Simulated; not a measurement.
# RuPd3, a composed functional +U: a self-consistent calculation at fixed positions

Program: an electronic-structure code (development build), plane waves with its own PAW datasets. The cell is a known structure type with other elements put in, then strained and with its atoms displaced. It was generated, and needn't be a real material.

## Input

Lengths are in Å, energies in eV and positions fractional. Keys for the starting density, mixing and convergence are left out.

```yaml
crystal:
  lattice:
    - [3.793162, -0.029826, 0.013332]
    - [-0.029826, 3.746659, -0.031281]
    - [0.013332, -0.031281, 3.709563]
  atoms:
    - { symbol: Ru, position: [0.978148, 0.034222, 0.04113] }
    - { symbol: Pd, position: [0.99607, 0.499515, 0.490973] }
    - { symbol: Pd, position: [0.520822, 0.004325, 0.512971] }
    - { symbol: Pd, position: [0.459781, 0.546543, 0.016856] }
kpoints:
  mp_grid: { grid: [5, 5, 5], shift: [0.0, 0.5, 0.0] }
magnetization:
  spin_polarized: false
scf:
  occupations: { method: fermi_dirac }
  lower_state_search: "off"
hamiltonian:
  pseudopotentials: { kind: paw }
  xc: { exchange: { rpw86: 0.14, rpbe: 0.86 }, correlation: lyp }
  hubbard:
    projectors: all-electron-ortho-atomic
    sites: [{ species: Pd, l: d, u_eff: 1.68 }]
basis:
  ecutwfc: 420
```

## Result

- Free energy: -26832.0907 eV per cell, -6708.0227 eV per atom (its zero depends on the PAW datasets)
- Energy extrapolated to zero smearing: -26832.0037 eV per cell
- Valence electrons: 70
- k-points at the start of the run: 63
- Spin: not polarised

Electrons near each atom are the smooth valence density's integral over a sphere (radii in Å: Ru 1.40, Pd 1.40). The spheres may overlap, only waves up to 11 Å⁻¹ are summed, and the values aren't ionic charges.

| Atom | Electrons |
|---|---|
| Ru 1 | 15.40 |
| Pd 2 | 17.82 |
| Pd 3 | 17.80 |
| Pd 4 | 17.78 |

Eigenvalues of the Hubbard occupation matrices (for one spin):

- Pd 2 4d: 0.87 0.94 0.95 0.96 0.96
- Pd 3 4d: 0.87 0.94 0.95 0.96 0.96
- Pd 4 4d: 0.88 0.94 0.95 0.96 0.96

Long-wave Fourier components of the smooth valence density, as its integral over the cell times exp(-iG·r), in electrons:

| h k l | d, Å | Re | Im |
|---|---|---|---|
| 1 0 0 | 3.793 | -1.67 | 0.28 |
| 0 1 0 | 3.746 | -1.79 | 1.05 |
| 0 0 1 | 3.709 | -2.47 | -3.99 |
| 1 -1 0 | 2.686 | -3.96 | 9.38 |
| 1 0 1 | 2.661 | -2.10 | -5.67 |
| 0 1 -1 | 2.658 | -1.78 | 1.20 |
| 1 1 0 | 2.644 | -1.84 | 0.28 |
| 1 0 -1 | 2.643 | -1.94 | -0.57 |
| 0 1 1 | 2.614 | -2.00 | 1.92 |
| 1 -1 1 | 2.193 | 31.0 | 3.32 |
| 1 1 -1 | 2.160 | 31.2 | 0.84 |
| 1 -1 -1 | 2.158 | 28.4 | 8.28 |
| 1 1 1 | 2.146 | 30.4 | -4.58 |
| 2 0 0 | 1.896 | 24.4 | 3.31 |

This state isn't known to be the ground state.
